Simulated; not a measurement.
# ScHg, HSE06 with spin-orbit coupling: a self-consistent calculation at fixed positions

Program: an electronic-structure code (development build), plane waves with its own PAW datasets. The cell matches entry 1522352 of the Crystallography Open Database, at 1.030 times its volume per atom.

## Input

Lengths are in Å, energies in eV and positions fractional. Keys for the starting density, mixing and convergence are left out.

```yaml
crystal:
  lattice:
    - [3.514857, 0.0, 0.0]
    - [0.0, 3.514857, 0.0]
    - [0.0, 0.0, 3.514857]
  atoms:
    - { symbol: Sc, position: [0.5, 0.5, 0.5] }
    - { symbol: Hg, position: [0.0, 0.0, 0.0] }
kpoints:
  mp_grid: { grid: [3, 3, 3], shift: [0, 0, 0] }
magnetization:
  noncollinear: true
  spin_orbit: true
scf:
  occupations: { method: fermi_dirac }
hamiltonian:
  pseudopotentials: { kind: paw_fr }
  xc: hse06
basis:
  ecutwfc: 420
```

## Result

The hybrid ran on the mesh above. Its free energy and density were then corrected to a 5×5×5 mesh, by adding the change that a PBE run showed between the two meshes.

- Free energy: -15968.9663 eV per cell, -7984.4831 eV per atom (its zero depends on the PAW datasets)
- Valence electrons: 31
- k-points at the start of the run: 4
- Spin: spinor wavefunctions, with every site's spin moment under 0.01 μB

Electrons near each atom are the smooth valence density's integral over a sphere (radii in Å: Sc 1.40, Hg 1.40). The spheres may overlap, only waves up to 11 Å⁻¹ are summed, and the values aren't ionic charges.

| Atom | Electrons |
|---|---|
| Sc 1 | 9.35 |
| Hg 2 | 18.74 |

Long-wave Fourier components of the smooth valence density, as its integral over the cell times exp(-iG·r), in electrons:

| h k l | d, Å | Re | Im |
|---|---|---|---|
| 0 0 1 | 3.515 | 7.04 | 0.00 |
| 0 1 0 | 3.515 | 7.04 | 0.00 |
| 1 0 0 | 3.515 | 7.04 | 0.00 |
| 0 1 1 | 2.485 | 15.5 | 0.00 |
| 0 1 -1 | 2.485 | 15.5 | 0.00 |
| 1 0 1 | 2.485 | 15.5 | 0.00 |
| 1 0 -1 | 2.485 | 15.5 | 0.00 |
| 1 1 0 | 2.485 | 15.5 | 0.00 |
| 1 -1 0 | 2.485 | 15.5 | 0.00 |
| 1 1 1 | 2.029 | 3.65 | 0.00 |
| 1 1 -1 | 2.029 | 3.65 | 0.00 |
| 1 -1 1 | 2.029 | 3.65 | 0.00 |
| 1 -1 -1 | 2.029 | 3.65 | 0.00 |
| 0 0 2 | 1.757 | 9.46 | 0.00 |

This state isn't known to be the ground state.
